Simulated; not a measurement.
# W2Se4, PBE: a self-consistent calculation at fixed positions

Program: an electronic-structure code (development build), plane waves with its own PAW datasets. The cell is strained, with displaced atoms. It was generated, and needn't be a real material.

## Input

Lengths are in Å, energies in eV and positions fractional. Keys for the starting density, mixing and convergence are left out.

```yaml
crystal:
  lattice:
    - [1.627578, 2.827367, 0.025326]
    - [-1.686523, 2.861399, 0.012693]
    - [0.0498, 0.086533, 13.149763]
  atoms:
    - { symbol: W, position: [0.344651, 0.322352, 0.251575] }
    - { symbol: W, position: [0.660467, 0.666542, 0.747784] }
    - { symbol: Se, position: [0.32527, 0.33633, 0.620365] }
    - { symbol: Se, position: [0.673731, 0.675038, 0.119117] }
    - { symbol: Se, position: [0.337296, 0.327918, 0.877903] }
    - { symbol: Se, position: [0.678992, 0.666876, 0.381226] }
kpoints:
  mp_grid: { grid: [6, 6, 2], shift: [0.5, 0.0, 0.0] }
magnetization:
  spin_polarized: false
scf:
  occupations: { method: fermi_dirac, width: 0.1044 }
  lower_state_search: "off"
hamiltonian:
  pseudopotentials: { kind: paw }
  xc: pbe
basis:
  ecutwfc: 420
```

## Result

- Free energy: -42649.1574 eV per cell, -7108.1929 eV per atom (its zero depends on the PAW datasets)
- Energy extrapolated to zero smearing: -42649.1571 eV per cell
- Valence electrons: 92
- k-points at the start of the run: 36
- Spin: not polarised

Electrons near each atom are the smooth valence density's integral over a sphere (radii in Å: W 1.40, Se 1.40). The spheres may overlap, only waves up to 11 Å⁻¹ are summed, and the values aren't ionic charges.

| Atom | Electrons |
|---|---|
| W 1 | 12.51 |
| W 2 | 12.56 |
| Se 3 | 15.24 |
| Se 4 | 15.17 |
| Se 5 | 15.20 |
| Se 6 | 15.21 |

Long-wave Fourier components of the smooth valence density, as its integral over the cell times exp(-iG·r), in electrons:

| h k l | d, Å | Re | Im |
|---|---|---|---|
| 0 0 1 | 13.149 | -0.46 | 0.32 |
| 0 0 2 | 6.574 | -20.4 | -0.09 |
| 0 0 3 | 4.383 | 0.33 | -0.72 |
| 0 0 4 | 3.287 | -29.5 | -0.27 |
| 0 1 0 | 2.889 | -27.2 | -0.03 |
| 1 1 0 | 2.844 | -29.5 | 0.65 |
| 1 0 0 | 2.838 | -27.1 | 0.60 |
| 0 1 -1 | 2.822 | -12.2 | 0.80 |
| 0 1 1 | 2.822 | 13.8 | -0.75 |
| 1 1 1 | 2.787 | -11.9 | 1.04 |
| 1 0 1 | 2.781 | 13.3 | -0.34 |
| 1 1 -1 | 2.772 | 12.2 | -0.76 |
| 1 0 -1 | 2.766 | -14.4 | 0.72 |
| 0 1 -2 | 2.645 | 3.82 | 0.67 |

This state isn't known to be the ground state.
